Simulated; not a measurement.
# SBa, PBE0: a self-consistent calculation at fixed positions

Program: an electronic-structure code (development build), plane waves with its own PAW datasets. The cell matches entry 9008600 of the Crystallography Open Database, at 0.995 times its volume per atom.

## Input

Lengths are in Å, energies in eV and positions fractional. Keys for the starting density, mixing and convergence are left out.

```yaml
crystal:
  lattice:
    - [0.0, 3.188419, 3.188419]
    - [3.188419, 0.0, 3.188419]
    - [3.188419, 3.188419, 0.0]
  atoms:
    - { symbol: S, position: [0.5, 0.5, 0.5] }
    - { symbol: Ba, position: [0.0, 0.0, 0.0] }
kpoints:
  mp_grid: { grid: [3, 3, 3], shift: [0, 0, 0] }
magnetization:
  spin_polarized: false
scf:
  occupations: { method: gaussian, width: 0.053 }
hamiltonian:
  pseudopotentials: { kind: paw }
  xc: pbe0
basis:
  ecutwfc: 420
```

## Result

The hybrid ran on the mesh above. Its free energy and density were then corrected to a 5×5×5 mesh, by adding the change that a PBE run showed between the two meshes.

- Free energy: -6860.6352 eV per cell, -3430.3176 eV per atom (its zero depends on the PAW datasets)
- Valence electrons: 16
- k-points at the start of the run: 4
- Spin: not polarised

Electrons near each atom are the smooth valence density's integral over a sphere (radii in Å: S 1.32, Ba 1.40). The spheres may overlap, only waves up to 11 Å⁻¹ are summed, and the values aren't ionic charges.

| Atom | Electrons |
|---|---|
| S 1 | 5.35 |
| Ba 2 | 7.35 |

Long-wave Fourier components of the smooth valence density, as its integral over the cell times exp(-iG·r), in electrons:

| h k l | d, Å | Re | Im |
|---|---|---|---|
| 0 0 1 | 3.682 | 1.04 | 0.00 |
| 0 1 0 | 3.682 | 1.04 | 0.00 |
| 1 0 0 | 3.682 | 1.04 | 0.00 |
| 1 1 1 | 3.682 | 1.04 | 0.00 |
| 0 1 1 | 3.188 | 6.86 | 0.00 |
| 1 0 1 | 3.188 | 6.86 | 0.00 |
| 1 1 0 | 3.188 | 6.86 | 0.00 |
| 0 1 -1 | 2.255 | 2.88 | 0.00 |
| 1 0 -1 | 2.255 | 2.88 | 0.00 |
| 1 1 2 | 2.255 | 2.88 | 0.00 |
| 1 2 1 | 2.255 | 2.88 | 0.00 |
| 1 -1 0 | 2.255 | 2.88 | 0.00 |
| 2 1 1 | 2.255 | 2.88 | 0.00 |
| 0 1 2 | 1.923 | 0.21 | 0.00 |

This state isn't known to be the ground state.
